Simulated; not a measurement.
# Fe2Ti2O6YTeNi, PBEsol: a self-consistent calculation at fixed positions

Program: an electronic-structure code (development build), plane waves with its own PAW datasets. The cell is a stack of two films. It was generated, and needn't be a real material.

## Input

Lengths are in Å, energies in eV and positions fractional. Keys for the starting density, mixing and convergence are left out.

```yaml
crystal:
  lattice:
    - [5.219368, 0.004921, 0.033204]
    - [2.383739, -4.268476, -0.032408]
    - [0.056735, 0.096963, 8.971258]
  atoms:
    - { symbol: Fe, position: [0.448019, 0.776316, 0.423286] }
    - { symbol: Fe, position: [0.502213, 0.753917, 0.021164] }
    - { symbol: Ti, position: [0.875677, 0.066239, 0.311543] }
    - { symbol: Ti, position: [0.067629, 0.46909, 0.142454] }
    - { symbol: O, position: [0.060894, 0.83963, 0.54381] }
    - { symbol: O, position: [0.142855, 0.244796, 0.35407] }
    - { symbol: O, position: [0.216605, 0.718252, 0.199906] }
    - { symbol: O, position: [0.62029, 0.332726, 0.479858] }
    - { symbol: O, position: [0.796335, 0.298293, 0.102548] }
    - { symbol: O, position: [0.722867, 0.810201, 0.253978] }
    - { symbol: "Y", position: [0.049498, 0.371912, 0.848774] }
    - { symbol: Te, position: [0.376585, 0.716595, 0.669942] }
    - { symbol: Ni, position: [0.71689, 0.040618, 0.761427] }
kpoints:
  mp_grid: { grid: [4, 4, 2], shift: [0.5, 0.0, 0.5] }
magnetization:
  spin_polarized: false
scf:
  occupations: { method: fermi_dirac, width: 0.1327 }
  lower_state_search: "off"
hamiltonian:
  pseudopotentials: { kind: paw }
  xc: pbesol
basis:
  ecutwfc: 420
```

## Result

- Free energy: -33707.4152 eV per cell, -2592.8781 eV per atom (its zero depends on the PAW datasets)
- Energy extrapolated to zero smearing: -33706.9545 eV per cell
- Valence electrons: 137
- k-points at the start of the run: 16
- Spin: not polarised

Electrons near each atom are the smooth valence density's integral over a sphere (radii in Å: Fe 1.40, Ti 1.40, O 0.95, Y 1.40, Te 1.40, Ni 1.38). The spheres may overlap, only waves up to 11 Å⁻¹ are summed, and the values aren't ionic charges.

| Atom | Electrons |
|---|---|
| Fe 1 | 15.80 |
| Fe 2 | 15.19 |
| Ti 3 | 11.60 |
| Ti 4 | 11.65 |
| O 5 | 5.65 |
| O 6 | 5.55 |
| O 7 | 5.69 |
| O 8 | 5.56 |
| O 9 | 5.58 |
| O 10 | 5.68 |
| Y 11 | 8.89 |
| Te 12 | 14.49 |
| Ni 13 | 17.13 |

Long-wave Fourier components of the smooth valence density, as its integral over the cell times exp(-iG·r), in electrons:

| h k l | d, Å | Re | Im |
|---|---|---|---|
| 0 0 1 | 8.969 | -4.38 | -8.44 |
| 1 0 0 | 4.559 | -10.1 | 5.77 |
| 0 0 2 | 4.484 | -11.9 | -0.05 |
| 1 1 0 | 4.346 | 14.7 | -14.4 |
| 0 1 0 | 4.270 | 9.15 | 23.0 |
| 1 0 1 | 4.100 | 2.81 | -5.31 |
| 1 0 -1 | 4.029 | 11.1 | 17.6 |
| 1 1 -1 | 3.914 | -7.78 | -7.08 |
| 1 1 1 | 3.909 | -32.1 | 0.77 |
| 0 1 -1 | 3.889 | -13.8 | -13.6 |
| 0 1 1 | 3.823 | -9.89 | 2.50 |
| 1 0 2 | 3.232 | -24.8 | -12.1 |
| 1 0 -2 | 3.163 | -11.6 | -10.7 |
| 0 1 -2 | 3.127 | -26.6 | -2.16 |

This state isn't known to be the ground state.
